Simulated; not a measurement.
# K2PtBr6, r2SCAN: a self-consistent calculation at fixed positions

Program: an electronic-structure code (development build), plane waves with its own PAW datasets. The cell is a slab in vacuum. It was generated, and needn't be a real material.

## Input

Lengths are in Å, energies in eV and positions fractional. Keys for the starting density, mixing and convergence are left out.

```yaml
crystal:
  lattice:
    - [7.086332, 0.0, 0.0]
    - [3.692299, 6.259476, 0.0]
    - [0.0, 0.0, 21.51563041]
  atoms:
    - { symbol: K, position: [0.331185, 0.271411, 0.42549473] }
    - { symbol: K, position: [0.949959, 0.908153, 0.55051543] }
    - { symbol: Pt, position: [0.290368, 0.287277, 0.60493837] }
    - { symbol: Br, position: [0.468202, 0.438562, 0.54931944] }
    - { symbol: Br, position: [0.822346, 0.255191, 0.39506163] }
    - { symbol: Br, position: [0.80662, 0.805662, 0.41591386] }
    - { symbol: Br, position: [0.403645, 0.984312, 0.56362709] }
    - { symbol: Br, position: [0.294758, 0.768684, 0.4225866] }
    - { symbol: Br, position: [0.007111, 0.459043, 0.55534613] }
kpoints:
  mp_grid: { grid: [3, 3, 1], shift: [0.0, 0.0, 0.0] }
magnetization:
  spin_polarized: false
scf:
  occupations: { method: fermi_dirac }
  lower_state_search: "off"
hamiltonian:
  pseudopotentials: { kind: paw }
  xc: r2scan
efield:
  axis: 3
  dipole_correction: true
  amplitude: 0.217
basis:
  ecutwfc: 500
```

## Result

- Free energy: -32381.3555 eV per cell, -3597.9284 eV per atom (its zero depends on the PAW datasets)
- Energy extrapolated to zero smearing: -32381.2257 eV per cell
- Valence electrons: 78
- k-points at the start of the run: 5
- Spin: not polarised

Electrons near each atom are the smooth valence density's integral over a sphere (radii in Å: K 1.40, Pt 1.40, Br 1.40). The spheres may overlap, only waves up to 11 Å⁻¹ are summed, and the values aren't ionic charges.

| Atom | Electrons |
|---|---|
| K 1 | 7.79 |
| K 2 | 7.81 |
| Pt 3 | 17.64 |
| Br 4 | 6.16 |
| Br 5 | 5.90 |
| Br 6 | 5.93 |
| Br 7 | 6.49 |
| Br 8 | 5.91 |
| Br 9 | 6.68 |

Long-wave Fourier components of the smooth valence density, as its integral over the cell times exp(-iG·r), in electrons:

| h k l | d, Å | Re | Im |
|---|---|---|---|
| 0 0 1 | 21.516 | -67.2 | 5.65 |
| 0 0 2 | 10.758 | 39.5 | -9.78 |
| 0 0 3 | 7.172 | -6.41 | 11.4 |
| 0 1 0 | 6.260 | -1.14 | -16.2 |
| 1 1 0 | 6.229 | -14.2 | 14.6 |
| 1 0 0 | 6.104 | -2.17 | -18.9 |
| 0 1 1 | 6.010 | 8.26 | 10.0 |
| 0 1 -1 | 6.010 | -6.85 | 14.8 |
| 1 1 1 | 5.984 | 7.28 | -22.6 |
| 1 1 -1 | 5.984 | 15.6 | -2.91 |
| 1 0 1 | 5.872 | 12.2 | 13.8 |
| 1 0 -1 | 5.872 | -8.98 | 17.8 |
| 0 1 2 | 5.410 | -11.2 | 0.61 |
| 0 1 -2 | 5.410 | 11.9 | -6.42 |

This state isn't known to be the ground state.
